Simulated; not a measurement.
# Mg2Se2O8, r2SCAN: a self-consistent calculation at fixed positions

Program: an electronic-structure code (development build), plane waves with its own PAW datasets. The cell is a known structure type with other elements put in, then strained and with its atoms displaced. It was generated, and needn't be a real material.

## Input

Lengths are in Å, energies in eV and positions fractional. Keys for the starting density, mixing and convergence are left out.

```yaml
crystal:
  lattice:
    - [2.662758, 4.084246, 0.030049]
    - [2.77677, -4.159098, -0.022671]
    - [-0.009264, -0.043455, -6.757721]
  atoms:
    - { symbol: Mg, position: [0.002251, 0.975735, 0.996799] }
    - { symbol: Mg, position: [0.014538, 0.988744, 0.500232] }
    - { symbol: Se, position: [0.393951, 0.662348, 0.733457] }
    - { symbol: Se, position: [0.630453, 0.361767, 0.254531] }
    - { symbol: O, position: [0.255947, 0.755162, 0.926931] }
    - { symbol: O, position: [0.741599, 0.24151, 0.427519] }
    - { symbol: O, position: [0.748747, 0.233784, 0.069166] }
    - { symbol: O, position: [0.247926, 0.732155, 0.562159] }
    - { symbol: O, position: [0.724762, 0.771545, 0.764247] }
    - { symbol: O, position: [0.296502, 0.206701, 0.242071] }
    - { symbol: O, position: [0.784481, 0.702592, 0.245033] }
    - { symbol: O, position: [0.250144, 0.28213, 0.751668] }
kpoints:
  mp_grid: { grid: [4, 4, 3], shift: [0.5, 0.5, 0.5] }
magnetization:
  spin_polarized: false
scf:
  occupations: { method: fermi_dirac }
  lower_state_search: "off"
hamiltonian:
  pseudopotentials: { kind: paw }
  xc: r2scan
basis:
  ecutwfc: 500
```

## Result

- Free energy: -19351.5470 eV per cell, -1612.6289 eV per atom (its zero depends on the PAW datasets)
- Energy extrapolated to zero smearing: -19351.5470 eV per cell
- Valence electrons: 100
- k-points at the start of the run: 24
- Spin: not polarised

Electrons near each atom are the smooth valence density's integral over a sphere (radii in Å: Mg 1.40, Se 1.40, O 0.95). The spheres may overlap, only waves up to 11 Å⁻¹ are summed, and the values aren't ionic charges.

| Atom | Electrons |
|---|---|
| Mg 1 | 9.23 |
| Mg 2 | 9.00 |
| Se 3 | 19.61 |
| Se 4 | 20.11 |
| O 5 | 5.89 |
| O 6 | 6.09 |
| O 7 | 5.89 |
| O 8 | 6.16 |
| O 9 | 6.10 |
| O 10 | 6.09 |
| O 11 | 5.97 |
| O 12 | 5.75 |

Long-wave Fourier components of the smooth valence density, as the integral over the cell of the density times exp(-iG·r), in electrons:

| h k l | d, Å | Re | Im |
|---|---|---|---|
| 0 0 1 | 6.757 | -0.78 | -0.09 |
| 0 1 0 | 4.598 | 1.13 | 2.74 |
| 1 0 0 | 4.482 | -4.14 | 0.57 |
| 1 -1 0 | 4.120 | 10.5 | -4.34 |
| 0 1 1 | 3.809 | -25.9 | 0.94 |
| 0 1 -1 | 3.793 | 29.4 | -0.87 |
| 1 0 -1 | 3.752 | -23.5 | 2.95 |
| 1 0 1 | 3.719 | 25.6 | 0.26 |
| 1 -1 -1 | 3.538 | 31.0 | -2.44 |
| 1 -1 1 | 3.498 | -28.8 | 0.54 |
| 0 0 2 | 3.379 | -14.1 | -0.62 |
| 0 1 2 | 2.729 | 26.5 | 2.36 |
| 1 1 0 | 2.719 | 32.4 | -0.51 |
| 0 1 -2 | 2.716 | 24.4 | -0.24 |

This state isn't known to be the ground state.
